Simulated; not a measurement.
# C4Si4La2, PBE with spin-orbit coupling: a self-consistent calculation at fixed positions

Program: an electronic-structure code (development build), plane waves with its own PAW datasets. The cell is a known structure type with other elements put in, at an estimated volume. It was generated, and needn't be a real material.

## Input

Lengths are in Å, energies in eV and positions fractional. Keys for the starting density, mixing and convergence are left out.

```yaml
crystal:
  lattice:
    - [6.008039, 0.0, 0.0]
    - [0.0, 6.008039, 0.0]
    - [0.0, 0.0, 4.204198]
  atoms:
    - { symbol: C, position: [0.161, 0.661, 0.5] }
    - { symbol: C, position: [0.339, 0.161, 0.5] }
    - { symbol: C, position: [0.839, 0.339, 0.5] }
    - { symbol: C, position: [0.661, 0.839, 0.5] }
    - { symbol: Si, position: [0.361, 0.861, 0.5] }
    - { symbol: Si, position: [0.139, 0.361, 0.5] }
    - { symbol: Si, position: [0.639, 0.139, 0.5] }
    - { symbol: Si, position: [0.861, 0.639, 0.5] }
    - { symbol: La, position: [0.0, 0.0, 0.0] }
    - { symbol: La, position: [0.5, 0.5, 0.0] }
kpoints:
  mp_grid: { grid: [3, 3, 4], shift: [0.0, 0.0, 0.5] }
magnetization:
  noncollinear: true
  spin_orbit: true
scf:
  occupations: { method: fermi_dirac }
hamiltonian:
  pseudopotentials: { kind: paw_fr }
  xc: pbe
basis:
  ecutwfc: 420
```

## Result

- Free energy: -16055.2199 eV per cell, -1605.5220 eV per atom (its zero depends on the PAW datasets)
- Energy extrapolated to zero smearing: -16055.1301 eV per cell
- Valence electrons: 54
- k-points at the start of the run: 6
- Spin: spinor wavefunctions, with every site's spin moment under 0.01 μB

Electrons near each atom are the smooth valence density's integral over a sphere (radii in Å: C 1.06, Si 1.40, La 1.40). The spheres may overlap, only waves up to 11 Å⁻¹ are summed, and the values aren't ionic charges.

| Atom | Electrons |
|---|---|
| C 1 | 4.25 |
| C 2 | 4.25 |
| C 3 | 4.25 |
| C 4 | 4.25 |
| Si 5 | 4.90 |
| Si 6 | 4.90 |
| Si 7 | 4.90 |
| Si 8 | 4.90 |
| La 9 | 8.31 |
| La 10 | 8.31 |

Long-wave Fourier components of the smooth valence density, as its integral over the cell times exp(-iG·r), in electrons:

| h k l | d, Å | Re | Im |
|---|---|---|---|
| 1 1 0 | 4.248 | 5.60 | 0.00 |
| 1 -1 0 | 4.248 | 5.60 | 0.00 |
| 0 0 1 | 4.204 | -7.92 | 0.00 |
| 0 2 0 | 3.004 | 2.91 | 0.00 |
| 2 0 0 | 3.004 | 2.91 | 0.00 |
| 1 1 1 | 2.988 | 12.4 | 0.00 |
| 1 1 -1 | 2.988 | 12.4 | 0.00 |
| 1 -1 1 | 2.988 | 12.4 | 0.00 |
| 1 -1 -1 | 2.988 | 12.4 | 0.00 |
| 1 2 0 | 2.687 | -4.31 | 0.00 |
| 1 -2 0 | 2.687 | 4.31 | 0.00 |
| 2 1 0 | 2.687 | 4.31 | 0.00 |
| 2 -1 0 | 2.687 | -4.31 | 0.00 |
| 0 2 1 | 2.444 | 8.96 | 0.00 |

This state isn't known to be the ground state.
